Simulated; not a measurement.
# Eu4Mg4Au4, a composed functional: a self-consistent calculation at fixed positions

Program: an electronic-structure code (development build), plane waves with its own PAW datasets. The cell is a known structure type with other elements put in, at an estimated volume. It was generated, and needn't be a real material.

## Input

Lengths are in Å, energies in eV and positions fractional. Keys for the starting density, mixing and convergence are left out.

```yaml
crystal:
  lattice:
    - [7.904651, 0.0, 0.0]
    - [0.0, 4.598223, 0.0]
    - [0.0, 0.0, 9.217036]
  atoms:
    - { symbol: Eu, position: [0.03129, 0.25, 0.67482] }
    - { symbol: Eu, position: [0.46871, 0.75, 0.17482] }
    - { symbol: Eu, position: [0.53129, 0.25, 0.82518] }
    - { symbol: Eu, position: [0.96871, 0.75, 0.32518] }
    - { symbol: Mg, position: [0.1393, 0.25, 0.0612] }
    - { symbol: Mg, position: [0.3607, 0.75, 0.5612] }
    - { symbol: Mg, position: [0.6393, 0.25, 0.4388] }
    - { symbol: Mg, position: [0.8607, 0.75, 0.9388] }
    - { symbol: Au, position: [0.26713, 0.25, 0.37288] }
    - { symbol: Au, position: [0.23287, 0.75, 0.87288] }
    - { symbol: Au, position: [0.76713, 0.25, 0.12712] }
    - { symbol: Au, position: [0.73287, 0.75, 0.62712] }
kpoints:
  mp_grid: { grid: [3, 4, 2], shift: [0.5, 0.5, 0.5] }
magnetization:
  spin_polarized: false
scf:
  occupations: { method: fermi_dirac }
  lower_state_search: "off"
hamiltonian:
  pseudopotentials: { kind: paw }
  xc: { exchange: rpbe, correlation: none }
basis:
  ecutwfc: 420
```

## Result

- Free energy: -94484.0524 eV per cell, -7873.6710 eV per atom (its zero depends on the PAW datasets)
- Energy extrapolated to zero smearing: -94483.2509 eV per cell
- Valence electrons: 184
- k-points at the start of the run: 4
- Spin: not polarised

Electrons near each atom are the smooth valence density's integral over a sphere (radii in Å: Eu 1.40, Mg 1.40, Au 1.40). The spheres may overlap, only waves up to 11 Å⁻¹ are summed, and the values aren't ionic charges.

| Atom | Electrons |
|---|---|
| Eu 1 | 14.66 |
| Eu 2 | 14.66 |
| Eu 3 | 14.66 |
| Eu 4 | 14.66 |
| Mg 5 | 8.84 |
| Mg 6 | 8.84 |
| Mg 7 | 8.84 |
| Mg 8 | 8.84 |
| Au 9 | 17.80 |
| Au 10 | 17.80 |
| Au 11 | 17.80 |
| Au 12 | 17.80 |

Long-wave Fourier components of the smooth valence density, as its integral over the cell times exp(-iG·r), in electrons:

| h k l | d, Å | Re | Im |
|---|---|---|---|
| 1 0 1 | 6.000 | 0.75 | 0.00 |
| 1 0 -1 | 6.000 | 0.75 | 0.00 |
| 0 0 2 | 4.609 | -7.70 | 0.00 |
| 0 1 1 | 4.115 | -11.1 | 0.00 |
| 0 1 -1 | 4.115 | 11.1 | 0.00 |
| 1 0 2 | 3.981 | 32.6 | 0.00 |
| 1 0 -2 | 3.981 | -32.6 | 0.00 |
| 2 0 0 | 3.952 | -18.0 | 0.00 |
| 1 1 1 | 3.650 | 19.8 | 0.00 |
| 1 1 -1 | 3.650 | 19.8 | 0.00 |
| 1 -1 1 | 3.650 | -19.8 | 0.00 |
| 1 -1 -1 | 3.650 | -19.8 | 0.00 |
| 2 0 1 | 3.632 | 12.2 | 0.00 |
| 2 0 -1 | 3.632 | -12.2 | 0.00 |

This state isn't known to be the ground state.
